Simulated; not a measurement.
# BiS4Cd, LDA: a self-consistent calculation at fixed positions

Program: an electronic-structure code (development build), plane waves with its own PAW datasets. The cell is a known structure type with other elements put in, at an estimated volume, with no exact symmetry. It was generated, and needn't be a real material.

## Input

Lengths are in Å, energies in eV and positions fractional. Keys for the starting density, mixing and convergence are left out.

```yaml
crystal:
  lattice:
    - [-0.01895568, -0.06256436, 4.27357685]
    - [5.75918099, -5.77558458, 2.19459774]
    - [5.75864835, 5.75609527, -2.24485395]
  atoms:
    - { symbol: Bi, position: [0.105903, 0.014557, 0.996908] }
    - { symbol: S, position: [0.416637, 0.025461, 0.321298] }
    - { symbol: S, position: [0.563149, 0.275067, 0.996171] }
    - { symbol: S, position: [0.132649, 0.003818, 0.703227] }
    - { symbol: S, position: [0.830013, 0.710318, 0.028401] }
    - { symbol: Cd, position: [0.664127, 0.463261, 0.478297] }
kpoints:
  mp_grid: { grid: [5, 3, 3], shift: [0.0, 0.5, 0.0] }
magnetization:
  spin_polarized: false
scf:
  occupations: { method: cold, width: 0.0543 }
  lower_state_search: "off"
hamiltonian:
  pseudopotentials: { kind: paw }
  xc: lda
basis:
  ecutwfc: 420
```

## Result

- Free energy: -23673.2445 eV per cell, -3945.5408 eV per atom (its zero depends on the PAW datasets)
- Energy extrapolated to zero smearing: -23673.2465 eV per cell
- Valence electrons: 59
- k-points at the start of the run: 23
- Spin: not polarised

Electrons near each atom are the smooth valence density's integral over a sphere (radii in Å: Bi 1.40, S 1.32, Cd 1.40). The spheres may overlap, only waves up to 11 Å⁻¹ are summed, and the values aren't ionic charges.

| Atom | Electrons |
|---|---|
| Bi 1 | 12.62 |
| S 2 | 4.84 |
| S 3 | 4.89 |
| S 4 | 4.93 |
| S 5 | 4.79 |
| Cd 6 | 18.46 |

Long-wave Fourier components of the smooth valence density, as its integral over the cell times exp(-iG·r), in electrons:

| h k l | d, Å | Re | Im |
|---|---|---|---|
| 0 1 0 | 8.140 | 3.65 | -6.56 |
| 0 0 1 | 8.111 | 1.68 | -2.81 |
| 0 1 1 | 5.759 | 23.4 | 6.14 |
| 0 1 -1 | 5.733 | 23.7 | 0.01 |
| 0 2 0 | 4.070 | 24.3 | 3.21 |
| 0 0 2 | 4.056 | 26.8 | 4.37 |
| 1 1 -1 | 4.042 | -4.56 | 4.96 |
| 1 0 -1 | 4.017 | 11.4 | -19.4 |
| 1 1 0 | 3.994 | 15.5 | -18.0 |
| 1 0 0 | 3.966 | -2.56 | 7.39 |
| 0 2 1 | 3.644 | -12.7 | -9.24 |
| 0 1 2 | 3.637 | -8.46 | -6.60 |
| 0 2 -1 | 3.631 | -12.4 | -7.51 |
| 0 1 -2 | 3.623 | -13.6 | -1.41 |

This state isn't known to be the ground state.
